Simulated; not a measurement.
# TlBiS2, r2SCAN with spin-orbit coupling: a self-consistent calculation at fixed positions

Program: an electronic-structure code (development build), plane waves with its own PAW datasets. The cell is strained, with displaced atoms. It was generated, and needn't be a real material.

## Input

Lengths are in Å, energies in eV and positions fractional. Keys for the starting density, mixing and convergence are left out.

```yaml
crystal:
  lattice:
    - [2.064543, 3.489229, 0.026698]
    - [-2.011925, 3.45885, 0.00364]
    - [0.02342, -2.284911, 7.247013]
  atoms:
    - { symbol: Tl, position: [0.555205, 0.481116, 0.509429] }
    - { symbol: Bi, position: [0.965267, 0.009282, 0.988356] }
    - { symbol: S, position: [0.2981, 0.253316, 0.792263] }
    - { symbol: S, position: [0.732163, 0.824413, 0.2152] }
kpoints:
  mp_grid: { grid: [5, 5, 3], shift: [0.5, 0.0, 0.0] }
magnetization:
  noncollinear: true
  spin_orbit: true
scf:
  occupations: { method: fermi_dirac }
hamiltonian:
  pseudopotentials: { kind: paw_fr }
  xc: r2scan
basis:
  ecutwfc: 500
```

## Result

- Free energy: -25615.2282 eV per cell, -6403.8070 eV per atom (its zero depends on the PAW datasets)
- Energy extrapolated to zero smearing: -25615.2274 eV per cell
- Valence electrons: 40
- k-points at the start of the run: 38
- Spin: spinor wavefunctions, with every site's spin moment under 0.01 μB

Electrons near each atom are the smooth valence density's integral over a sphere (radii in Å: Tl 1.40, Bi 1.40, S 1.32). The spheres may overlap, only waves up to 11 Å⁻¹ are summed, and the values aren't ionic charges.

| Atom | Electrons |
|---|---|
| Tl 1 | 11.20 |
| Bi 2 | 12.76 |
| S 3 | 5.34 |
| S 4 | 5.29 |

Long-wave Fourier components of the smooth valence density, as the integral over the cell of the density times exp(-iG·r), in electrons:

| h k l | d, Å | Re | Im |
|---|---|---|---|
| 0 0 1 | 7.257 | 4.17 | 1.53 |
| 0 0 2 | 3.628 | 11.2 | 0.65 |
| 1 0 0 | 3.501 | -0.06 | 4.74 |
| 0 1 0 | 3.446 | 2.48 | -1.81 |
| 1 1 -1 | 3.426 | -0.48 | 2.57 |
| 1 0 -1 | 3.352 | 9.78 | -0.47 |
| 0 1 -1 | 3.331 | 10.7 | 1.41 |
| 1 1 0 | 3.317 | 10.2 | 1.68 |
| 1 0 1 | 2.986 | 18.6 | -1.11 |
| 0 1 1 | 2.933 | 19.4 | -0.88 |
| 1 1 -2 | 2.917 | 18.5 | -2.00 |
| 0 1 -2 | 2.732 | -1.92 | -2.33 |
| 1 0 -2 | 2.727 | -0.22 | 1.94 |
| 1 1 1 | 2.727 | 0.00 | 3.76 |

This state isn't known to be the ground state.
